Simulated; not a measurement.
# Sr4Cr2Cu2O12, PBE +U: a self-consistent calculation at fixed positions

Program: an electronic-structure code (development build), plane waves with its own PAW datasets. The cell is a known structure type with other elements put in, at an estimated volume. It was generated, and needn't be a real material.

## Input

Lengths are in Å, energies in eV and positions fractional. Keys for the starting density, mixing and convergence are left out.

```yaml
crystal:
  lattice:
    - [0.0, 11.21758416, 0.0]
    - [5.60879208, 0.0, 0.0]
    - [2.80439553, 2.80439553, -3.97931388]
  atoms:
    - { symbol: Sr, position: [0.375, 0.25, 0.5] }
    - { symbol: Sr, position: [0.875, 0.25, 0.5] }
    - { symbol: Sr, position: [0.125, 0.75, 0.5] }
    - { symbol: Sr, position: [0.625, 0.75, 0.5] }
    - { symbol: Cr, position: [0.25, 0.5, 0.0] }
    - { symbol: Cr, position: [0.75, 0.5, 0.0] }
    - { symbol: Cu, position: [0.0, 0.0, 0.0] }
    - { symbol: Cu, position: [0.5, 0.0, 0.0] }
    - { symbol: O, position: [0.1175, 0.235, 0.53] }
    - { symbol: O, position: [0.6175, 0.235, 0.53] }
    - { symbol: O, position: [0.3825, 0.765, 0.47] }
    - { symbol: O, position: [0.8825, 0.765, 0.47] }
    - { symbol: O, position: [0.124, 0.248, 0.0] }
    - { symbol: O, position: [0.624, 0.248, 0.0] }
    - { symbol: O, position: [0.124, 0.752, 0.0] }
    - { symbol: O, position: [0.624, 0.752, 0.0] }
    - { symbol: O, position: [0.376, 0.752, 0.0] }
    - { symbol: O, position: [0.876, 0.752, 0.0] }
    - { symbol: O, position: [0.376, 0.248, 0.0] }
    - { symbol: O, position: [0.876, 0.248, 0.0] }
kpoints:
  mp_grid: { grid: [2, 4, 5], shift: [0.5, 0.5, 0.0] }
magnetization:
  spin_polarized: true
scf:
  occupations: { method: fermi_dirac }
hamiltonian:
  pseudopotentials: { kind: paw }
  xc: pbe
  hubbard:
    projectors: all-electron-ortho-atomic
    sites:
      - { species: Cr, l: d, u: 6.05, j: 0.75 }
      - { species: Cu, l: d, u: 1.8, j: 0.8 }
basis:
  ecutwfc: 420
```

## Result

- Free energy: -40988.2517 eV per cell, -2049.4126 eV per atom (its zero depends on the PAW datasets)
- Energy extrapolated to zero smearing: -40988.0058 eV per cell
- Valence electrons: 178
- k-points at the start of the run: 20
- Spin: collinear
- Total spin moment of the cell: about 6.2 μB

Electrons near each atom are the smooth valence density's integral over a sphere (radii in Å: Sr 1.40, Cr 1.40, Cu 1.40, O 0.95). The spheres may overlap, only waves up to 11 Å⁻¹ are summed, and the values aren't ionic charges. The spin moments are the program's own, from other spheres that don't overlap.

| Atom | Electrons | Spin moment, μB |
|---|---|---|
| Sr 1 | 8.01 | 0.00 |
| Sr 2 | 8.01 | 0.00 |
| Sr 3 | 8.01 | 0.00 |
| Sr 4 | 8.01 | 0.00 |
| Cr 5 | 13.64 | 2.54 |
| Cr 6 | 13.64 | 2.54 |
| Cu 7 | 19.56 | 0.68 |
| Cu 8 | 19.56 | 0.68 |
| O 9 | 5.60 | -0.12 |
| O 10 | 5.60 | -0.12 |
| O 11 | 5.60 | -0.12 |
| O 12 | 5.60 | -0.12 |
| O 13 | 5.60 | -0.10 |
| O 14 | 5.60 | -0.10 |
| O 15 | 5.60 | -0.10 |
| O 16 | 5.60 | -0.10 |
| O 17 | 5.60 | -0.10 |
| O 18 | 5.60 | -0.10 |
| O 19 | 5.60 | -0.10 |
| O 20 | 5.60 | -0.10 |

Long-wave Fourier components of the smooth valence density, as its integral over the cell times exp(-iG·r), in electrons:

| h k l | d, Å | Re | Im |
|---|---|---|---|
| 2 0 0 | 4.585 | 12.9 | 0.00 |
| 0 1 0 | 4.585 | 12.9 | 0.00 |
| 0 1 1 | 4.585 | 12.9 | 0.00 |
| 2 0 1 | 4.585 | 12.9 | 0.00 |
| 0 0 1 | 3.979 | 49.4 | 0.00 |
| 2 1 1 | 3.966 | 49.1 | 0.00 |
| 2 -1 0 | 3.966 | 49.1 | 0.00 |
| 2 1 0 | 2.809 | 45.5 | 0.00 |
| 2 -1 -1 | 2.809 | 45.5 | 0.00 |
| 2 1 2 | 2.809 | 45.5 | 0.00 |
| 2 -1 1 | 2.809 | 45.5 | 0.00 |
| 0 2 1 | 2.804 | 45.2 | 0.00 |
| 4 0 1 | 2.804 | 45.2 | 0.00 |
| 2 0 -1 | 2.398 | 5.99 | 0.00 |

This state isn't known to be the ground state.
